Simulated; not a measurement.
# Li2Be2B2O6, PBEsol: a self-consistent calculation at fixed positions

Program: an electronic-structure code (development build), plane waves with its own PAW datasets. The cell matches entry 4337785 of the Crystallography Open Database, at 0.964 times its volume per atom.

## Input

Lengths are in Å, energies in eV and positions fractional. Keys for the starting density, mixing and convergence are left out.

```yaml
crystal:
  lattice:
    - [4.57012599, 0.0, 0.0]
    - [2.24296765, 4.04974809, 0.0]
    - [1.79838311, 1.47372238, 5.33845249]
  atoms:
    - { symbol: Li, position: [0.7419, 0.1288, 0.1632] }
    - { symbol: Li, position: [0.2581, 0.8712, 0.8368] }
    - { symbol: Be, position: [0.3572, 0.7275, 0.3424] }
    - { symbol: Be, position: [0.6428, 0.2725, 0.6576] }
    - { symbol: B, position: [0.0705, 0.403, 0.2692] }
    - { symbol: B, position: [0.9295, 0.597, 0.7308] }
    - { symbol: O, position: [0.1246, 0.688, 0.20826] }
    - { symbol: O, position: [0.8754, 0.312, 0.79174] }
    - { symbol: O, position: [0.3294, 0.0983, 0.2598] }
    - { symbol: O, position: [0.6706, 0.9017, 0.7402] }
    - { symbol: O, position: [0.2565, 0.5768, 0.66029] }
    - { symbol: O, position: [0.7435, 0.4232, 0.33971] }
kpoints:
  mp_grid: { grid: [5, 5, 4], shift: [0.5, 0.5, 0.0] }
magnetization:
  spin_polarized: false
scf:
  occupations: { method: fermi_dirac }
  lower_state_search: "off"
hamiltonian:
  pseudopotentials: { kind: paw }
  xc: pbesol
basis:
  ecutwfc: 420
```

## Result

- Free energy: -4272.2532 eV per cell, -356.0211 eV per atom (its zero depends on the PAW datasets)
- Energy extrapolated to zero smearing: -4272.2532 eV per cell
- Valence electrons: 52
- k-points at the start of the run: 51
- Spin: not polarised

Electrons near each atom are the smooth valence density's integral over a sphere (radii in Å: Li 1.40, Be 1.31, B 1.15, O 0.95). The spheres may overlap, only waves up to 11 Å⁻¹ are summed, and the values aren't ionic charges.

| Atom | Electrons |
|---|---|
| Li 1 | 3.82 |
| Li 2 | 3.82 |
| Be 3 | 4.67 |
| Be 4 | 4.67 |
| B 5 | 5.55 |
| B 6 | 5.55 |
| O 7 | 5.97 |
| O 8 | 5.97 |
| O 9 | 5.98 |
| O 10 | 5.98 |
| O 11 | 5.98 |
| O 12 | 5.98 |

Long-wave Fourier components of the smooth valence density, as its integral over the cell times exp(-iG·r), in electrons:

| h k l | d, Å | Re | Im |
|---|---|---|---|
| 0 0 1 | 5.338 | -3.10 | 0.00 |
| 1 0 0 | 3.947 | 3.56 | 0.00 |
| 0 1 0 | 3.904 | -4.45 | 0.00 |
| 1 1 1 | 3.782 | -1.37 | 0.00 |
| 0 1 1 | 3.647 | 1.35 | 0.00 |
| 1 1 0 | 3.641 | 1.04 | 0.00 |
| 1 0 1 | 3.446 | -3.33 | 0.00 |
| 1 0 -1 | 2.957 | 6.95 | 0.00 |
| 0 1 -1 | 2.814 | 7.82 | 0.00 |
| 1 1 2 | 2.726 | 17.3 | 0.00 |
| 0 0 2 | 2.669 | -23.1 | 0.00 |
| 1 1 -1 | 2.572 | 0.87 | 0.00 |
| 0 1 2 | 2.541 | 4.62 | 0.00 |
| 1 0 2 | 2.395 | -7.37 | 0.00 |

This state isn't known to be the ground state.
